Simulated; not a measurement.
# Mn10Sb4, r2SCAN: a self-consistent calculation at fixed positions

Program: an electronic-structure code (development build), plane waves with its own PAW datasets. The cell is a known structure type with other elements put in, at an estimated volume. It was generated, and needn't be a real material.

## Input

Lengths are in Å, energies in eV and positions fractional. Keys for the starting density, mixing and convergence are left out.

```yaml
crystal:
  lattice:
    - [0.0, 5.265628, 0.0]
    - [6.700518, -2.632814, 0.0]
    - [0.785975, 0.0, -5.798712]
  atoms:
    - { symbol: Mn, position: [0.192, 0.198, 0.564] }
    - { symbol: Mn, position: [0.994, 0.802, 0.936] }
    - { symbol: Mn, position: [0.808, 0.802, 0.436] }
    - { symbol: Mn, position: [0.006, 0.198, 0.064] }
    - { symbol: Mn, position: [0.818, 0.444, 0.7] }
    - { symbol: Mn, position: [0.374, 0.556, 0.8] }
    - { symbol: Mn, position: [0.182, 0.556, 0.3] }
    - { symbol: Mn, position: [0.626, 0.444, 0.2] }
    - { symbol: Mn, position: [0.591, 0.0, 0.75] }
    - { symbol: Mn, position: [0.409, 0.0, 0.25] }
    - { symbol: Sb, position: [0.4163, 0.2246, 0.9257] }
    - { symbol: Sb, position: [0.1917, 0.7754, 0.5743] }
    - { symbol: Sb, position: [0.5837, 0.7754, 0.0743] }
    - { symbol: Sb, position: [0.8083, 0.2246, 0.4257] }
kpoints:
  mp_grid: { grid: [4, 3, 3], shift: [0.0, 0.0, 0.0] }
magnetization:
  spin_polarized: false
scf:
  occupations: { method: tetrahedron }
  lower_state_search: "off"
hamiltonian:
  pseudopotentials: { kind: paw }
  xc: r2scan
basis:
  ecutwfc: 500
```

## Result

- Free energy: -65014.9012 eV per cell, -4643.9215 eV per atom (its zero depends on the PAW datasets)
- Valence electrons: 210
- k-points at the start of the run: 19
- Spin: not polarised

Electrons near each atom are the smooth valence density's integral over a sphere (radii in Å: Mn 1.40, Sb 1.40). The spheres may overlap, only waves up to 11 Å⁻¹ are summed, and the values aren't ionic charges.

| Atom | Electrons |
|---|---|
| Mn 1 | 14.68 |
| Mn 2 | 14.68 |
| Mn 3 | 14.68 |
| Mn 4 | 14.68 |
| Mn 5 | 14.77 |
| Mn 6 | 14.77 |
| Mn 7 | 14.77 |
| Mn 8 | 14.77 |
| Mn 9 | 15.13 |
| Mn 10 | 15.13 |
| Sb 11 | 14.02 |
| Sb 12 | 14.02 |
| Sb 13 | 14.02 |
| Sb 14 | 14.02 |

Long-wave Fourier components of the smooth valence density, as its integral over the cell times exp(-iG·r), in electrons:

| h k l | d, Å | Re | Im |
|---|---|---|---|
| 0 1 0 | 6.640 | 1.85 | 0.00 |
| 1 0 0 | 4.895 | -6.27 | 0.00 |
| 1 -1 0 | 4.895 | -6.27 | 0.00 |
| 1 0 1 | 3.835 | -12.7 | 0.00 |
| 1 -1 -1 | 3.835 | 12.7 | 0.00 |
| 1 0 -1 | 3.652 | -21.1 | 0.00 |
| 1 -1 1 | 3.652 | 21.1 | 0.00 |
| 1 1 0 | 3.388 | -4.48 | 0.00 |
| 1 -2 0 | 3.388 | -4.49 | 0.00 |
| 0 2 0 | 3.320 | -15.7 | 0.00 |
| 1 1 1 | 3.066 | -9.88 | 0.00 |
| 1 -2 -1 | 3.066 | 9.88 | 0.00 |
| 0 0 2 | 2.899 | -4.65 | 0.00 |
| 1 1 -1 | 2.803 | 11.0 | 0.00 |

This state isn't known to be the ground state.
